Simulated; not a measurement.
# Si4Eu4Ir4, a composed functional: a self-consistent calculation at fixed positions

Program: an electronic-structure code (development build), plane waves with its own PAW datasets. The cell is a known structure type with other elements put in, then strained and with its atoms displaced. It was generated, and needn't be a real material.

## Input

Lengths are in Å, energies in eV and positions fractional. Keys for the starting density, mixing and convergence are left out.

```yaml
crystal:
  lattice:
    - [6.880739, -0.220158, 0.157818]
    - [-0.136662, 4.365567, -0.000697]
    - [0.175701, -0.00125, 7.416908]
  atoms:
    - { symbol: Si, position: [0.235578, 0.260461, 0.108527] }
    - { symbol: Si, position: [0.27948, 0.767669, 0.606057] }
    - { symbol: Si, position: [0.72167, 0.257946, 0.377758] }
    - { symbol: Si, position: [0.802357, 0.730866, 0.901068] }
    - { symbol: Eu, position: [0.986153, 0.289106, 0.712285] }
    - { symbol: Eu, position: [0.475746, 0.734909, 0.200343] }
    - { symbol: Eu, position: [0.489395, 0.250476, 0.781494] }
    - { symbol: Eu, position: [0.992737, 0.727735, 0.311954] }
    - { symbol: Ir, position: [0.361357, 0.220715, 0.408307] }
    - { symbol: Ir, position: [0.163538, 0.791555, 0.974769] }
    - { symbol: Ir, position: [0.858779, 0.279076, 0.056723] }
    - { symbol: Ir, position: [0.662144, 0.740941, 0.560729] }
kpoints:
  mp_grid: { grid: [3, 4, 3], shift: [0.5, 0.5, 0.5] }
magnetization:
  spin_polarized: false
scf:
  occupations: { method: fermi_dirac }
  lower_state_search: "off"
hamiltonian:
  pseudopotentials: { kind: paw }
  xc: { exchange: { pbe: 0.88, rpbe: 0.12 }, correlation: pbesol }
basis:
  ecutwfc: 420
```

## Result

- Free energy: -85464.6019 eV per cell, -7122.0502 eV per atom (its zero depends on the PAW datasets)
- Energy extrapolated to zero smearing: -85463.2147 eV per cell
- Valence electrons: 152
- k-points at the start of the run: 18
- Spin: not polarised

Electrons near each atom are the smooth valence density's integral over a sphere (radii in Å: Si 1.40, Eu 1.40, Ir 1.40). The spheres may overlap, only waves up to 11 Å⁻¹ are summed, and the values aren't ionic charges.

| Atom | Electrons |
|---|---|
| Si 1 | 3.87 |
| Si 2 | 3.45 |
| Si 3 | 3.64 |
| Si 4 | 3.63 |
| Eu 5 | 14.96 |
| Eu 6 | 15.05 |
| Eu 7 | 14.91 |
| Eu 8 | 15.01 |
| Ir 9 | 16.17 |
| Ir 10 | 16.16 |
| Ir 11 | 16.15 |
| Ir 12 | 16.01 |

Long-wave Fourier components of the smooth valence density, as its integral over the cell times exp(-iG·r), in electrons:

| h k l | d, Å | Re | Im |
|---|---|---|---|
| 0 0 1 | 7.411 | 1.04 | -4.93 |
| 1 0 0 | 6.865 | -0.02 | -1.35 |
| 1 0 1 | 5.157 | 10.4 | -4.21 |
| 1 0 -1 | 4.923 | 22.0 | -5.56 |
| 0 1 0 | 4.359 | -3.70 | 0.20 |
| 1 -1 0 | 3.790 | -5.64 | -7.97 |
| 0 1 1 | 3.760 | 22.5 | -1.67 |
| 0 1 -1 | 3.754 | -21.8 | -1.09 |
| 0 0 2 | 3.705 | -2.95 | -0.95 |
| 1 1 0 | 3.579 | -2.80 | -6.30 |
| 2 0 0 | 3.432 | 22.2 | 10.4 |
| 1 -1 1 | 3.408 | -28.8 | 2.84 |
| 1 -1 -1 | 3.342 | -23.7 | 1.27 |
| 1 0 2 | 3.326 | 21.6 | 1.24 |

This state isn't known to be the ground state.
